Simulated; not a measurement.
# CaCCl2, PBEsol: a self-consistent calculation at fixed positions

Program: an electronic-structure code (development build), plane waves with its own PAW datasets. The cell is a known structure type with other elements put in, at an estimated volume. It was generated, and needn't be a real material.

## Input

Lengths are in Å, energies in eV and positions fractional. Keys for the starting density, mixing and convergence are left out.

```yaml
crystal:
  lattice:
    - [1.680602, -4.177459, 0.0]
    - [0.0, 2.426784, -3.79293]
    - [4.351651, 4.177459, 0.0]
  atoms:
    - { symbol: Ca, position: [0.0, 0.0, 0.0] }
    - { symbol: C, position: [0.5, 0.5, 0.5] }
    - { symbol: Cl, position: [0.37, 0.63, 0.11] }
    - { symbol: Cl, position: [0.63, 0.37, 0.89] }
kpoints:
  mp_grid: { grid: [5, 5, 4], shift: [0.5, 0.5, 0.5] }
magnetization:
  spin_polarized: false
scf:
  occupations: { method: fermi_dirac, width: 0.0154 }
  lower_state_search: "off"
hamiltonian:
  pseudopotentials: { kind: paw }
  xc: pbesol
basis:
  ecutwfc: 420
```

## Result

- Free energy: -4160.0178 eV per cell, -1040.0045 eV per atom (its zero depends on the PAW datasets)
- Energy extrapolated to zero smearing: -4160.0163 eV per cell
- Valence electrons: 28
- k-points at the start of the run: 30
- Spin: not polarised

Electrons near each atom are the smooth valence density's integral over a sphere (radii in Å: Ca 1.40, C 1.06, Cl 1.28). The spheres may overlap, only waves up to 11 Å⁻¹ are summed, and the values aren't ionic charges.

| Atom | Electrons |
|---|---|
| Ca 1 | 8.53 |
| C 2 | 3.12 |
| Cl 3 | 6.35 |
| Cl 4 | 6.35 |

Long-wave Fourier components of the smooth valence density, as its integral over the cell times exp(-iG·r), in electrons:

| h k l | d, Å | Re | Im |
|---|---|---|---|
| 0 0 1 | 5.443 | 13.3 | 0.00 |
| 0 1 0 | 3.793 | -2.37 | 0.00 |
| 1 -1 -1 | 3.793 | -2.37 | 0.00 |
| 1 0 0 | 3.793 | -2.37 | 0.00 |
| 1 0 -1 | 3.519 | 8.24 | 0.00 |
| 0 1 1 | 3.519 | 8.24 | 0.00 |
| 1 -1 0 | 3.519 | 8.25 | 0.00 |
| 1 -1 -2 | 2.820 | 1.04 | 0.00 |
| 0 1 -1 | 2.820 | 1.03 | 0.00 |
| 1 0 1 | 2.820 | 1.03 | 0.00 |
| 0 0 2 | 2.722 | 8.65 | 0.00 |
| 1 0 -2 | 2.504 | 6.19 | 0.00 |
| 0 1 2 | 2.504 | 6.19 | 0.00 |
| 1 -1 1 | 2.504 | 6.19 | 0.00 |

This state isn't known to be the ground state.
